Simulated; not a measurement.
# Mo2S6Ag2, r2SCAN: a self-consistent calculation at fixed positions

Program: an electronic-structure code (development build), plane waves with its own PAW datasets. The cell is a slab in vacuum. It was generated, and needn't be a real material.

## Input

Lengths are in Å, energies in eV and positions fractional. Keys for the starting density, mixing and convergence are left out.

```yaml
crystal:
  lattice:
    - [7.092107, 0.0, 0.0]
    - [0.518917, -8.045287, 0.0]
    - [0.0, 0.0, 17.313269]
  atoms:
    - { symbol: Mo, position: [0.464562, 0.290461, 0.055929], spin: 2.0 }
    - { symbol: Mo, position: [0.546823, 0.80724, 0.051898], spin: 2.0 }
    - { symbol: S, position: [0.320394, 0.40503, 0.156918] }
    - { symbol: S, position: [0.832815, 0.835347, 0.104044] }
    - { symbol: Ag, position: [0.038319, 0.601133, 0.153224] }
    - { symbol: Ag, position: [0.009209, 0.052719, 0.042468] }
    - { symbol: S, position: [0.731593, 0.469662, 0.119089] }
    - { symbol: S, position: [0.472527, 0.020899, 0.107682] }
    - { symbol: S, position: [0.333715, 0.568396, 0.010341] }
    - { symbol: S, position: [0.736829, 0.19918, 0.167502] }
kpoints:
  mp_grid: { grid: [3, 3, 1], shift: [0.5, 0.5, 0.0] }
magnetization:
  spin_polarized: true
scf:
  occupations: { method: fermi_dirac }
hamiltonian:
  pseudopotentials: { kind: paw }
  xc: r2scan
basis:
  ecutwfc: 500
```

## Result

- Free energy: -30571.3123 eV per cell, -3057.1312 eV per atom (its zero depends on the PAW datasets)
- Energy extrapolated to zero smearing: -30571.2490 eV per cell
- Valence electrons: 102
- k-points at the start of the run: 5
- Spin: collinear
- Total spin moment of the cell: about 4.0 μB

Electrons near each atom are the smooth valence density's integral over a sphere (radii in Å: Mo 1.40, S 1.32, Ag 1.40). The spheres may overlap, only waves up to 11 Å⁻¹ are summed, and the values aren't ionic charges. The spin moments are the program's own, from other spheres that don't overlap.

| Atom | Electrons | Spin moment, μB |
|---|---|---|
| Mo 1 | 12.60 | 1.31 |
| Mo 2 | 12.85 | 1.19 |
| S 3 | 5.37 | -0.10 |
| S 4 | 5.47 | -0.02 |
| Ag 5 | 17.99 | -0.03 |
| Ag 6 | 17.82 | 0.01 |
| S 7 | 5.16 | -0.07 |
| S 8 | 5.81 | -0.04 |
| S 9 | 5.21 | -0.22 |
| S 10 | 5.07 | -0.09 |

Long-wave Fourier components of the smooth valence density, as its integral over the cell times exp(-iG·r), in electrons:

| h k l | d, Å | Re | Im |
|---|---|---|---|
| 0 0 1 | 17.313 | 80.0 | -51.0 |
| 0 0 2 | 8.657 | 32.6 | -68.5 |
| 0 1 0 | 8.045 | -1.28 | 1.50 |
| 0 1 1 | 7.296 | 6.54 | 8.71 |
| 0 1 -1 | 7.296 | 3.49 | -7.18 |
| 1 0 0 | 7.077 | 2.24 | 0.34 |
| 1 0 1 | 6.551 | 0.46 | -6.63 |
| 1 0 -1 | 6.551 | -4.38 | 5.63 |
| 0 1 2 | 5.893 | 19.2 | 2.96 |
| 0 1 -2 | 5.893 | 14.9 | -6.14 |
| 0 0 3 | 5.771 | -4.20 | -50.3 |
| 1 1 0 | 5.492 | -0.02 | 17.5 |
| 1 0 2 | 5.479 | -6.45 | -6.83 |
| 1 0 -2 | 5.479 | -13.6 | 2.18 |

This state isn't known to be the ground state.
